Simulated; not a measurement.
# Pb2P2S2, r2SCAN: a self-consistent calculation at fixed positions

Program: an electronic-structure code (development build), plane waves with its own PAW datasets. The cell is a known structure type with other elements put in, then strained and with its atoms displaced. It was generated, and needn't be a real material.

## Input

Lengths are in Å, energies in eV and positions fractional. Keys for the starting density, mixing and convergence are left out.

```yaml
crystal:
  lattice:
    - [0.041258, 0.046422, 5.297705]
    - [3.803605, 0.017958, 0.03002]
    - [1.912201, 6.44992, -2.575483]
  atoms:
    - { symbol: Pb, position: [0.636338, 0.893665, 0.240516] }
    - { symbol: Pb, position: [0.363087, 0.125434, 0.734389] }
    - { symbol: P, position: [0.259637, 0.515477, 0.983693] }
    - { symbol: P, position: [0.781186, 0.485006, 0.02561] }
    - { symbol: S, position: [0.219209, 0.790053, 0.438739] }
    - { symbol: S, position: [0.782246, 0.212469, 0.570153] }
kpoints:
  mp_grid: { grid: [4, 5, 3], shift: [0.0, 0.5, 0.5] }
magnetization:
  spin_polarized: false
scf:
  occupations: { method: fermi_dirac }
  lower_state_search: "off"
hamiltonian:
  pseudopotentials: { kind: paw }
  xc: r2scan
basis:
  ecutwfc: 500
```

## Result

- Free energy: -27168.7028 eV per cell, -4528.1171 eV per atom (its zero depends on the PAW datasets)
- Energy extrapolated to zero smearing: -27168.6153 eV per cell
- Valence electrons: 50
- k-points at the start of the run: 31
- Spin: not polarised

Electrons near each atom are the smooth valence density's integral over a sphere (radii in Å: Pb 1.40, P 1.39, S 1.32). The spheres may overlap, only waves up to 11 Å⁻¹ are summed, and the values aren't ionic charges.

| Atom | Electrons |
|---|---|
| Pb 1 | 12.01 |
| Pb 2 | 12.01 |
| P 3 | 4.29 |
| P 4 | 4.27 |
| S 5 | 5.23 |
| S 6 | 5.18 |

Long-wave Fourier components of the smooth valence density, as its integral over the cell times exp(-iG·r), in electrons:

| h k l | d, Å | Re | Im |
|---|---|---|---|
| 0 0 1 | 6.463 | -1.87 | 0.00 |
| 1 0 0 | 4.932 | -11.8 | -0.07 |
| 1 0 -1 | 4.871 | -14.3 | 1.29 |
| 0 1 1 | 3.658 | 7.85 | 0.31 |
| 0 1 0 | 3.639 | 10.0 | -0.78 |
| 1 0 1 | 3.372 | 9.93 | 1.02 |
| 1 0 -2 | 3.314 | 6.50 | -1.83 |
| 0 0 2 | 3.232 | -7.97 | -2.97 |
| 1 1 0 | 3.112 | -9.60 | 0.80 |
| 1 -1 -1 | 3.067 | -9.87 | 0.44 |
| 0 1 2 | 2.865 | -16.5 | -0.69 |
| 0 1 -1 | 2.838 | -15.2 | 1.16 |
| 1 1 1 | 2.824 | -2.57 | 0.24 |
| 1 1 -1 | 2.785 | -5.08 | 0.10 |

This state isn't known to be the ground state.
